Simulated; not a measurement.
# BrLuO4Bi2, a composed functional: a self-consistent calculation at fixed positions

Program: an electronic-structure code (development build), plane waves with its own PAW datasets. The cell is a known structure type with other elements put in, at an estimated volume. It was generated, and needn't be a real material.

## Input

Lengths are in Å, energies in eV and positions fractional. Keys for the starting density, mixing and convergence are left out.

```yaml
crystal:
  lattice:
    - [3.849726, 0.0, 0.0]
    - [0.0, 3.849726, 0.0]
    - [0.0, 0.0, 8.917444]
  atoms:
    - { symbol: Br, position: [0.0, 0.0, 0.5] }
    - { symbol: Lu, position: [0.0, 0.0, 0.0] }
    - { symbol: O, position: [0.5, 0.0, 0.848] }
    - { symbol: O, position: [0.0, 0.5, 0.848] }
    - { symbol: O, position: [0.5, 0.0, 0.152] }
    - { symbol: O, position: [0.0, 0.5, 0.152] }
    - { symbol: Bi, position: [0.5, 0.5, 0.7193] }
    - { symbol: Bi, position: [0.5, 0.5, 0.2807] }
kpoints:
  mp_grid: { grid: [3, 3, 1], shift: [0, 0, 0] }
magnetization:
  spin_polarized: false
scf:
  occupations: { method: fermi_dirac }
hamiltonian:
  pseudopotentials: { kind: paw }
  xc:
    exchange: pbe
    correlation: pbe
    exx: { coeff: 0.147, omega: 0.137 }
basis:
  ecutwfc: 420
```

## Result

The hybrid ran on the mesh above. Its free energy and density were then corrected to a 5×5×2 mesh, by adding the change that a PBE run showed between the two meshes.

- Free energy: -44588.7814 eV per cell, -5573.5977 eV per atom (its zero depends on the PAW datasets)
- Valence electrons: 86
- k-points at the start of the run: 3
- Spin: not polarised

Electrons near each atom are the smooth valence density's integral over a sphere (radii in Å: Br 1.40, Lu 1.40, O 0.95, Bi 1.40). The spheres may overlap, only waves up to 11 Å⁻¹ are summed, and the values aren't ionic charges.

| Atom | Electrons |
|---|---|
| Br 1 | 6.13 |
| Lu 2 | 22.89 |
| O 3 | 5.72 |
| O 4 | 5.72 |
| O 5 | 5.72 |
| O 6 | 5.72 |
| Bi 7 | 12.72 |
| Bi 8 | 12.72 |

Long-wave Fourier components of the smooth valence density, as its integral over the cell times exp(-iG·r), in electrons:

| h k l | d, Å | Re | Im |
|---|---|---|---|
| 0 0 1 | 8.917 | 25.5 | 0.00 |
| 0 0 2 | 4.459 | -1.73 | 0.00 |
| 0 1 0 | 3.850 | 4.19 | 0.00 |
| 1 0 0 | 3.850 | 4.19 | 0.00 |
| 0 1 1 | 3.534 | 18.6 | 0.00 |
| 0 1 -1 | 3.534 | 18.6 | 0.00 |
| 1 0 1 | 3.534 | 18.6 | 0.00 |
| 1 0 -1 | 3.534 | 18.6 | 0.00 |
| 0 0 3 | 2.973 | 5.45 | 0.00 |
| 0 1 2 | 2.914 | 33.7 | 0.00 |
| 0 1 -2 | 2.914 | 33.7 | 0.00 |
| 1 0 2 | 2.914 | 33.7 | 0.00 |
| 1 0 -2 | 2.914 | 33.7 | 0.00 |
| 1 1 0 | 2.722 | 15.6 | 0.00 |

This state isn't known to be the ground state.
